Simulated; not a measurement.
# ClNi, PBE: a self-consistent calculation at fixed positions

Program: an electronic-structure code (development build), plane waves with its own PAW datasets. The system is an isolated atom, molecule or cluster in a periodic box.

## Input

Lengths are in Å, energies in eV and positions fractional. Keys for the starting density, mixing and convergence are left out.

```yaml
crystal:
  lattice:
    - [11.351568, 0.0, 0.0]
    - [0.0, 11.150541, 0.0]
    - [0.0, 0.0, 11.366425]
  atoms:
    - { symbol: Cl, position: [0.005375, 0.992935, 0.567218] }
    - { symbol: Ni, position: [0.225112, 0.065159, 0.540589] }
kpoints:
  mp_grid: { grid: [1, 1, 1], shift: [0.0, 0.0, 0.0] }
magnetization:
  spin_polarized: false
scf:
  occupations: { method: methfessel_paxton, width: 0.111 }
  lower_state_search: "off"
hamiltonian:
  pseudopotentials: { kind: paw }
  xc: pbe
basis:
  ecutwfc: 420
```

## Result

- Free energy: -6915.4651 eV per cell, -3457.7325 eV per atom (its zero depends on the PAW datasets)
- Energy extrapolated to zero smearing: -6915.4544 eV per cell
- Valence electrons: 25
- k-points at the start of the run: 1
- Spin: not polarised

Electrons near each atom are the smooth valence density's integral over a sphere (radii in Å: Cl 1.28, Ni 1.38). The spheres may overlap, only waves up to 11 Å⁻¹ are summed, and the values aren't ionic charges.

| Atom | Electrons |
|---|---|
| Cl 1 | 6.03 |
| Ni 2 | 16.75 |

Long-wave Fourier components of the smooth valence density, as its integral over the cell times exp(-iG·r), in electrons:

| h k l | d, Å | Re | Im |
|---|---|---|---|
| 0 0 1 | 11.366 | -23.0 | 7.21 |
| 1 0 0 | 11.352 | 9.79 | -17.3 |
| 0 1 0 | 11.150 | 22.8 | -6.52 |
| 1 0 1 | 8.032 | -4.35 | 19.7 |
| 1 0 -1 | 8.032 | -13.0 | 13.0 |
| 0 1 1 | 7.960 | -19.4 | 12.8 |
| 0 1 -1 | 7.960 | -22.6 | -0.40 |
| 1 1 0 | 7.955 | 2.52 | -16.3 |
| 1 -1 0 | 7.955 | 15.7 | -14.7 |
| 1 1 1 | 6.517 | 2.24 | 17.0 |
| 1 1 -1 | 6.517 | -5.87 | 14.0 |
| 1 -1 1 | 6.517 | -10.6 | 18.7 |
| 1 -1 -1 | 6.517 | -18.0 | 9.13 |
| 0 0 2 | 5.683 | 18.1 | -12.3 |

This state isn't known to be the ground state.
